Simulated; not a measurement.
# Sn4Cu4La2, PBE with spin-orbit coupling: a self-consistent calculation at fixed positions

Program: an electronic-structure code (development build), plane waves with its own PAW datasets. The cell matches entry 1524265 of the Crystallography Open Database, at 1.002 times its volume per atom.

## Input

Lengths are in Å, energies in eV and positions fractional. Keys for the starting density, mixing and convergence are left out.

```yaml
crystal:
  lattice:
    - [4.467181, 0.0, 0.0]
    - [0.0, 4.467181, 0.0]
    - [0.0, 0.0, 10.516489]
  atoms:
    - { symbol: Sn, position: [0.0, 0.5, 0.8785] }
    - { symbol: Sn, position: [0.5, 0.0, 0.1215] }
    - { symbol: Cu, position: [0.0, 0.5, 0.6303] }
    - { symbol: Cu, position: [0.5, 0.0, 0.3697] }
    - { symbol: La, position: [0.0, 0.5, 0.239] }
    - { symbol: La, position: [0.5, 0.0, 0.761] }
    - { symbol: Sn, position: [0.0, 0.0, 0.5] }
    - { symbol: Sn, position: [0.5, 0.5, 0.5] }
    - { symbol: Cu, position: [0.0, 0.0, 0.0] }
    - { symbol: Cu, position: [0.5, 0.5, 0.0] }
kpoints:
  mp_grid: { grid: [4, 4, 2], shift: [0.0, 0.0, 0.0] }
magnetization:
  noncollinear: true
  spin_orbit: true
scf:
  occupations: { method: fermi_dirac, width: 0.0257 }
hamiltonian:
  pseudopotentials: { kind: paw_fr }
  xc: pbe
basis:
  ecutwfc: 420
```

## Result

- Free energy: -63123.0167 eV per cell, -6312.3017 eV per atom (its zero depends on the PAW datasets)
- Energy extrapolated to zero smearing: -63123.0147 eV per cell
- Valence electrons: 154
- k-points at the start of the run: 12
- Spin: spinor wavefunctions, with every site's spin moment under 0.01 μB

Electrons near each atom are the smooth valence density's integral over a sphere (radii in Å: Sn 1.40, Cu 1.40, La 1.40). The spheres may overlap, only waves up to 11 Å⁻¹ are summed, and the values aren't ionic charges.

| Atom | Electrons |
|---|---|
| Sn 1 | 12.53 |
| Sn 2 | 12.53 |
| Cu 3 | 18.71 |
| Cu 4 | 18.71 |
| La 5 | 8.13 |
| La 6 | 8.13 |
| Sn 7 | 12.45 |
| Sn 8 | 12.45 |
| Cu 9 | 18.69 |
| Cu 10 | 18.69 |

Long-wave Fourier components of the smooth valence density, as its integral over the cell times exp(-iG·r), in electrons:

| h k l | d, Å | Re | Im |
|---|---|---|---|
| 0 0 1 | 10.517 | 5.80 | 0.00 |
| 0 0 2 | 5.258 | 41.0 | 0.00 |
| 0 1 1 | 4.112 | 0.00 | -25.9 |
| 0 1 -1 | 4.112 | 0.00 | 25.9 |
| 1 0 1 | 4.112 | 0.00 | 25.9 |
| 1 0 -1 | 4.112 | 0.00 | -25.9 |
| 0 0 3 | 3.506 | 22.4 | 0.00 |
| 0 1 2 | 3.405 | 0.00 | 13.9 |
| 0 1 -2 | 3.405 | 0.00 | -13.9 |
| 1 0 2 | 3.405 | 0.00 | -13.9 |
| 1 0 -2 | 3.405 | 0.00 | 13.9 |
| 1 1 0 | 3.159 | -8.44 | 0.00 |
| 1 -1 0 | 3.159 | -8.44 | 0.00 |
| 1 1 1 | 3.025 | 20.3 | 0.00 |

This state isn't known to be the ground state.
